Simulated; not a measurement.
# SmN, LDA: a self-consistent calculation at fixed positions

Program: an electronic-structure code (development build), plane waves with its own PAW datasets. The cell is a known structure type with other elements put in, at an estimated volume. It was generated, and needn't be a real material.

## Input

Lengths are in Å, energies in eV and positions fractional. Keys for the starting density, mixing and convergence are left out.

```yaml
crystal:
  lattice:
    - [0.0, 2.41017189, 2.41017189]
    - [2.41017189, 0.0, 2.41017189]
    - [2.41017189, 2.41017189, 0.0]
  atoms:
    - { symbol: Sm, position: [0.0, 0.0, 0.0], spin: 5.0 }
    - { symbol: "N", position: [0.5, 0.5, 0.5] }
kpoints:
  mp_grid: { grid: [6, 6, 6], shift: [0.0, 0.0, 0.0] }
magnetization:
  spin_polarized: true
scf:
  occupations: { method: fermi_dirac, width: 0.0105 }
hamiltonian:
  pseudopotentials: { kind: paw }
  xc: lda
basis:
  ecutwfc: 420
```

## Result

- Free energy: -8424.8160 eV per cell, -4212.4080 eV per atom (its zero depends on the PAW datasets)
- Energy extrapolated to zero smearing: -8424.8143 eV per cell
- Valence electrons: 21
- k-points at the start of the run: 16
- Spin: collinear
- Total spin moment of the cell: about 5.0 μB

Electrons near each atom are the smooth valence density's integral over a sphere (radii in Å: Sm 1.40, N 1.02). The spheres may overlap, only waves up to 11 Å⁻¹ are summed, and the values aren't ionic charges. The spin moments are the program's own, from other spheres that don't overlap.

| Atom | Electrons | Spin moment, μB |
|---|---|---|
| Sm 1 | 14.01 | 4.96 |
| N 2 | 4.85 | -0.30 |

Long-wave Fourier components of the smooth valence density, as its integral over the cell times exp(-iG·r), in electrons:

| h k l | d, Å | Re | Im |
|---|---|---|---|
| 0 0 1 | 2.783 | 4.79 | 0.00 |
| 0 1 0 | 2.783 | 4.79 | 0.00 |
| 1 0 0 | 2.783 | 4.79 | 0.00 |
| 1 1 1 | 2.783 | 4.79 | 0.00 |
| 0 1 1 | 2.410 | 9.56 | 0.00 |
| 1 0 1 | 2.410 | 9.56 | 0.00 |
| 1 1 0 | 2.410 | 9.56 | 0.00 |
| 0 1 -1 | 1.704 | 5.04 | 0.00 |
| 1 0 -1 | 1.704 | 5.04 | 0.00 |
| 1 1 2 | 1.704 | 5.04 | 0.00 |
| 1 2 1 | 1.704 | 5.04 | 0.00 |
| 1 -1 0 | 1.704 | 5.04 | 0.00 |
| 2 1 1 | 1.704 | 5.04 | 0.00 |
| 0 1 2 | 1.453 | 1.44 | 0.00 |

This state isn't known to be the ground state. An open f shell has many self-consistent states, and a run often ends in a higher one.
